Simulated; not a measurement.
# ScB2, a composed functional: a self-consistent calculation at fixed positions

Program: an electronic-structure code (development build), plane waves with its own PAW datasets. The cell is a known structure type with other elements put in, at an estimated volume. It was generated, and needn't be a real material.

## Input

Lengths are in Å, energies in eV and positions fractional. Keys for the starting density, mixing and convergence are left out.

```yaml
crystal:
  lattice:
    - [3.123266, 0.0, 0.0]
    - [-1.561633, 2.704828, 0.0]
    - [0.0, 0.0, 3.461454]
  atoms:
    - { symbol: Sc, position: [0.0, 0.0, 0.0] }
    - { symbol: B, position: [0.3333, 0.6667, 0.5] }
    - { symbol: B, position: [0.6666, 0.3333, 0.5] }
kpoints:
  mp_grid: { grid: [7, 7, 5], shift: [0.0, 0.0, 0.0] }
magnetization:
  spin_polarized: false
scf:
  occupations: { method: fermi_dirac, width: 0.0766 }
  lower_state_search: "off"
hamiltonian:
  pseudopotentials: { kind: paw }
  xc:
    exchange: { pbe: { weight: 1.0, kappa: 0.696, mu: 0.1209 } }
    correlation: pbesol
basis:
  ecutwfc: 420
```

## Result

- Free energy: -2417.7307 eV per cell, -805.9102 eV per atom (its zero depends on the PAW datasets)
- Energy extrapolated to zero smearing: -2417.7211 eV per cell
- Valence electrons: 17
- k-points at the start of the run: 48
- Spin: not polarised

Electrons near each atom are the smooth valence density's integral over a sphere (radii in Å: Sc 1.40, B 1.15). The spheres may overlap, only waves up to 11 Å⁻¹ are summed, and the values aren't ionic charges.

| Atom | Electrons |
|---|---|
| Sc 1 | 10.01 |
| B 2 | 3.21 |
| B 3 | 3.21 |

Long-wave Fourier components of the smooth valence density, as its integral over the cell times exp(-iG·r), in electrons:

| h k l | d, Å | Re | Im |
|---|---|---|---|
| 0 0 1 | 3.462 | 3.72 | 0.00 |
| 0 1 0 | 2.705 | 4.58 | 0.00 |
| 1 0 0 | 2.705 | 4.57 | 0.00 |
| 1 -1 0 | 2.705 | 4.57 | 0.00 |
| 0 1 1 | 2.131 | 5.09 | 0.00 |
| 0 1 -1 | 2.131 | 5.09 | 0.00 |
| 1 0 1 | 2.131 | 5.09 | 0.00 |
| 1 0 -1 | 2.131 | 5.09 | 0.00 |
| 1 -1 1 | 2.131 | 5.09 | 0.00 |
| 1 -1 -1 | 2.131 | 5.09 | 0.00 |
| 0 0 2 | 1.731 | 3.68 | 0.00 |
| 1 1 0 | 1.562 | 2.73 | 0.00 |
| 1 -2 0 | 1.562 | 2.73 | 0.00 |
| 2 -1 0 | 1.562 | 2.73 | 0.00 |

This state isn't known to be the ground state.
